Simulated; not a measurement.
# Bi2O2Br2, r2SCAN: a self-consistent calculation at fixed positions

Program: an electronic-structure code (development build), plane waves with its own PAW datasets. The cell is a known structure type with other elements put in, at an estimated volume. It was generated, and needn't be a real material.

## Input

Lengths are in Å, energies in eV and positions fractional. Keys for the starting density, mixing and convergence are left out.

```yaml
crystal:
  lattice:
    - [3.975012, 0.0, 0.0]
    - [0.0, 3.975012, 0.0]
    - [0.0, 0.0, 7.528106]
  atoms:
    - { symbol: Bi, position: [0.0, 0.5, 0.17] }
    - { symbol: Bi, position: [0.5, 0.0, 0.83] }
    - { symbol: O, position: [0.0, 0.0, 0.0] }
    - { symbol: O, position: [0.5, 0.5, 0.0] }
    - { symbol: Br, position: [0.0, 0.5, 0.645] }
    - { symbol: Br, position: [0.5, 0.0, 0.355] }
kpoints:
  mp_grid: { grid: [5, 5, 3], shift: [0.5, 0.5, 0.0] }
magnetization:
  spin_polarized: false
scf:
  occupations: { method: fermi_dirac, width: 0.0212 }
  lower_state_search: "off"
hamiltonian:
  pseudopotentials: { kind: paw }
  xc: r2scan
basis:
  ecutwfc: 500
```

## Result

- Free energy: -31547.0232 eV per cell, -5257.8372 eV per atom (its zero depends on the PAW datasets)
- Energy extrapolated to zero smearing: -31547.0232 eV per cell
- Valence electrons: 56
- k-points at the start of the run: 12
- Spin: not polarised

Electrons near each atom are the smooth valence density's integral over a sphere (radii in Å: Bi 1.40, O 0.95, Br 1.40). The spheres may overlap, only waves up to 11 Å⁻¹ are summed, and the values aren't ionic charges.

| Atom | Electrons |
|---|---|
| Bi 1 | 12.54 |
| Bi 2 | 12.54 |
| O 3 | 5.66 |
| O 4 | 5.66 |
| Br 5 | 6.14 |
| Br 6 | 6.14 |

Long-wave Fourier components of the smooth valence density, as its integral over the cell times exp(-iG·r), in electrons:

| h k l | d, Å | Re | Im |
|---|---|---|---|
| 0 0 1 | 7.528 | 16.7 | 0.00 |
| 0 0 2 | 3.764 | -2.18 | 0.00 |
| 0 1 1 | 3.515 | 0.00 | 9.96 |
| 0 1 -1 | 3.515 | 0.00 | -9.96 |
| 1 0 1 | 3.515 | 0.00 | -9.96 |
| 1 0 -1 | 3.515 | 0.00 | 9.96 |
| 1 1 0 | 2.811 | -11.0 | 0.00 |
| 1 -1 0 | 2.811 | -11.0 | 0.00 |
| 0 1 2 | 2.733 | 0.00 | 16.5 |
| 0 1 -2 | 2.733 | 0.00 | -16.5 |
| 1 0 2 | 2.733 | 0.00 | -16.5 |
| 1 0 -2 | 2.733 | 0.00 | 16.5 |
| 1 1 1 | 2.633 | 4.41 | 0.00 |
| 1 1 -1 | 2.633 | 4.41 | 0.00 |

This state isn't known to be the ground state.
